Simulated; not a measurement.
# Sn2, a composed functional: a self-consistent calculation at fixed positions

Program: an electronic-structure code (development build), plane waves with its own PAW datasets. The system is an isolated atom, molecule or cluster in a periodic box.

## Input

Lengths are in Å, energies in eV and positions fractional. Keys for the starting density, mixing and convergence are left out.

```yaml
crystal:
  lattice:
    - [13.474666, 0.0, 0.0]
    - [0.0, 13.30252, 0.0]
    - [0.0, 0.0, 13.266079]
  atoms:
    - { symbol: Sn, position: [0.321327, 0.446964, 0.612698] }
    - { symbol: Sn, position: [0.447866, 0.225862, 0.47819] }
kpoints:
  mp_grid: { grid: [1, 1, 1], shift: [0.0, 0.0, 0.0] }
magnetization:
  spin_polarized: false
scf:
  occupations: { method: fermi_dirac }
  lower_state_search: "off"
hamiltonian:
  pseudopotentials: { kind: paw }
  xc: { exchange: r2scan, correlation: pbesol }
basis:
  ecutwfc: 500
```

## Result

- Free energy: -12089.0160 eV per cell, -6044.5080 eV per atom (its zero depends on the PAW datasets)
- Energy extrapolated to zero smearing: -12088.8736 eV per cell
- Valence electrons: 28
- k-points at the start of the run: 1
- Spin: not polarised

Electrons near each atom are the smooth valence density's integral over a sphere (radii in Å: Sn 1.40). The spheres may overlap, only waves up to 11 Å⁻¹ are summed, and the values aren't ionic charges.

| Atom | Electrons |
|---|---|
| Sn 1 | 11.90 |
| Sn 2 | 11.90 |

Long-wave Fourier components of the smooth valence density, as its integral over the cell times exp(-iG·r), in electrons:

| h k l | d, Å | Re | Im |
|---|---|---|---|
| 1 0 0 | 13.475 | -18.7 | -16.5 |
| 0 1 0 | 13.303 | -10.7 | -17.8 |
| 0 0 1 | 13.266 | -23.6 | 6.94 |
| 1 1 0 | 9.467 | -4.53 | 24.6 |
| 1 -1 0 | 9.467 | 11.5 | -3.60 |
| 1 0 1 | 9.453 | 23.6 | 11.1 |
| 1 0 -1 | 9.453 | 9.47 | 15.1 |
| 0 1 1 | 9.393 | 8.45 | 7.76 |
| 0 1 -1 | 9.393 | 6.40 | 24.3 |
| 1 1 1 | 7.706 | -1.96 | -18.9 |
| 1 1 -1 | 7.706 | 11.3 | -22.4 |
| 1 -1 1 | 7.706 | -16.5 | 11.0 |
| 1 -1 -1 | 7.706 | -1.56 | 0.03 |
| 2 0 0 | 6.737 | 2.07 | 17.0 |

This state isn't known to be the ground state.
